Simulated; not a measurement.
# Au2I6Cs2, a composed functional: a self-consistent calculation at fixed positions

Program: an electronic-structure code (development build), plane waves with its own PAW datasets. The cell is a known structure type with other elements put in, at an estimated volume, with no exact symmetry. It was generated, and needn't be a real material.

## Input

Lengths are in Å, energies in eV and positions fractional. Keys for the starting density, mixing and convergence are left out.

```yaml
crystal:
  lattice:
    - [-0.01377217, 7.9419919, -0.00996293]
    - [7.90799239, -0.01377217, 0.05373992]
    - [3.90788863, 3.97138025, -5.76514412]
  atoms:
    - { symbol: Au, position: [0.96865, 0.028484, 0.026096] }
    - { symbol: Au, position: [0.558588, 0.544078, 0.928236] }
    - { symbol: I, position: [0.223027, 0.220842, 0.011579] }
    - { symbol: I, position: [0.237637, 0.757986, 0.000663] }
    - { symbol: I, position: [0.738809, 0.754829, 0.081794] }
    - { symbol: I, position: [0.746697, 0.203175, 0.037681] }
    - { symbol: I, position: [0.715507, 0.703002, 0.574747] }
    - { symbol: I, position: [0.247498, 0.253852, 0.468666] }
    - { symbol: Cs, position: [0.755921, 0.204077, 0.531092] }
    - { symbol: Cs, position: [0.222214, 0.791433, 0.490323] }
kpoints:
  mp_grid: { grid: [3, 3, 3], shift: [0.0, 0.5, 0.5] }
magnetization:
  spin_polarized: false
scf:
  occupations: { method: fermi_dirac }
  lower_state_search: "off"
hamiltonian:
  pseudopotentials: { kind: paw }
  xc:
    exchange: { pbe: { weight: 1.0, kappa: 0.797, mu: 0.1367 } }
    correlation: { pbe: { weight: 1.0, beta: 0.0845 } }
basis:
  ecutwfc: 420
```

## Result

- Free energy: -81739.2854 eV per cell, -8173.9285 eV per atom (its zero depends on the PAW datasets)
- Energy extrapolated to zero smearing: -81739.2778 eV per cell
- Valence electrons: 158
- k-points at the start of the run: 14
- Spin: not polarised

Electrons near each atom are the smooth valence density's integral over a sphere (radii in Å: Au 1.40, I 1.40, Cs 1.40). The spheres may overlap, only waves up to 11 Å⁻¹ are summed, and the values aren't ionic charges.

| Atom | Electrons |
|---|---|
| Au 1 | 18.32 |
| Au 2 | 18.32 |
| I 3 | 15.21 |
| I 4 | 15.05 |
| I 5 | 15.15 |
| I 6 | 15.41 |
| I 7 | 15.82 |
| I 8 | 15.07 |
| Cs 9 | 6.68 |
| Cs 10 | 6.69 |

Long-wave Fourier components of the smooth valence density, as the integral over the cell of the density times exp(-iG·r), in electrons:

| h k l | d, Å | Re | Im |
|---|---|---|---|
| 0 1 0 | 6.571 | 7.64 | 1.90 |
| 1 0 1 | 6.556 | 2.09 | -2.41 |
| 1 0 0 | 6.541 | 1.57 | 9.22 |
| 0 1 1 | 6.488 | 3.13 | -10.5 |
| 0 0 1 | 5.787 | 46.8 | -2.57 |
| 1 -1 0 | 5.613 | 49.0 | 6.59 |
| 1 1 1 | 5.594 | 50.1 | 1.64 |
| 1 -1 1 | 4.052 | 13.3 | 10.1 |
| 1 1 0 | 4.038 | 11.5 | -14.3 |
| 1 -1 -1 | 4.006 | 7.20 | 4.93 |
| 1 1 2 | 4.006 | 19.3 | 5.43 |
| 2 0 1 | 3.971 | 12.6 | 3.96 |
| 0 2 1 | 3.954 | 13.1 | -5.32 |
| 0 1 -1 | 3.486 | 14.6 | 11.9 |

This state isn't known to be the ground state.
